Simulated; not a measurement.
# LuBi2O4BrPt2S4, a composed functional: a self-consistent calculation at fixed positions

Program: an electronic-structure code (development build), plane waves with its own PAW datasets. The cell is a stack of two films. It was generated, and needn't be a real material.

## Input

Lengths are in Å, energies in eV and positions fractional. Keys for the starting density, mixing and convergence are left out.

```yaml
crystal:
  lattice:
    - [7.730767, -0.03235, 0.005041]
    - [0.500262, 3.639335, 0.00401]
    - [0.006401, 0.009854, 9.745745]
  atoms:
    - { symbol: Lu, position: [0.259412, 0.00078, 0.365634] }
    - { symbol: Bi, position: [0.002093, 0.43421, 0.125468] }
    - { symbol: Bi, position: [0.532756, 0.51873, 0.132037] }
    - { symbol: O, position: [0.100245, 0.534734, 0.363844] }
    - { symbol: O, position: [0.115418, 0.975409, 0.119301] }
    - { symbol: O, position: [0.406747, 0.475376, 0.375557] }
    - { symbol: O, position: [0.408819, 0.935451, 0.119914] }
    - { symbol: Br, position: [0.756968, 0.981504, 0.3769] }
    - { symbol: Pt, position: [0.209154, 0.331541, 0.631556] }
    - { symbol: Pt, position: [0.440128, 0.685948, 0.838586] }
    - { symbol: S, position: [0.45418, 0.686504, 0.644911] }
    - { symbol: S, position: [0.731802, 0.058711, 0.859064] }
    - { symbol: S, position: [0.90141, 0.987741, 0.623779] }
    - { symbol: S, position: [0.176645, 0.32371, 0.818613] }
kpoints:
  mp_grid: { grid: [3, 5, 2], shift: [0.5, 0.0, 0.0] }
magnetization:
  spin_polarized: false
scf:
  occupations: { method: gaussian, width: 0.1414 }
  lower_state_search: "off"
hamiltonian:
  pseudopotentials: { kind: paw }
  xc: { exchange: { slater: 0.29, b88: 0.71 }, correlation: lyp }
basis:
  ecutwfc: 420
```

## Result

- Free energy: -72661.1824 eV per cell, -5190.0845 eV per atom (its zero depends on the PAW datasets)
- Energy extrapolated to zero smearing: -72661.1390 eV per cell
- Valence electrons: 146
- k-points at the start of the run: 16
- Spin: not polarised

Electrons near each atom are the smooth valence density's integral over a sphere (radii in Å: Lu 1.40, Bi 1.40, O 0.95, Br 1.40, Pt 1.40, S 1.32). The spheres may overlap, only waves up to 11 Å⁻¹ are summed, and the values aren't ionic charges.

| Atom | Electrons |
|---|---|
| Lu 1 | 23.12 |
| Bi 2 | 13.17 |
| Bi 3 | 13.49 |
| O 4 | 5.60 |
| O 5 | 5.82 |
| O 6 | 5.62 |
| O 7 | 5.91 |
| Br 8 | 5.94 |
| Pt 9 | 17.50 |
| Pt 10 | 17.33 |
| S 11 | 6.06 |
| S 12 | 4.97 |
| S 13 | 4.88 |
| S 14 | 6.25 |

Long-wave Fourier components of the smooth valence density, as its integral over the cell times exp(-iG·r), in electrons:

| h k l | d, Å | Re | Im |
|---|---|---|---|
| 0 0 1 | 9.746 | -4.91 | -14.4 |
| 1 0 0 | 7.663 | -11.6 | -47.8 |
| 1 0 1 | 6.027 | -13.5 | 11.4 |
| 1 0 -1 | 6.021 | -3.63 | 26.6 |
| 0 0 2 | 4.873 | -15.8 | 1.34 |
| 1 0 2 | 4.114 | 14.0 | -7.03 |
| 1 0 -2 | 4.110 | -2.92 | 21.7 |
| 2 0 0 | 3.832 | -1.87 | 2.06 |
| 0 1 0 | 3.641 | -2.98 | 0.42 |
| 2 0 1 | 3.567 | 28.5 | -3.21 |
| 2 0 -1 | 3.565 | 38.4 | 1.07 |
| 1 1 0 | 3.471 | -0.60 | -23.9 |
| 0 1 1 | 3.413 | -11.8 | -0.61 |
| 0 1 -1 | 3.409 | -11.4 | 18.3 |

This state isn't known to be the ground state.
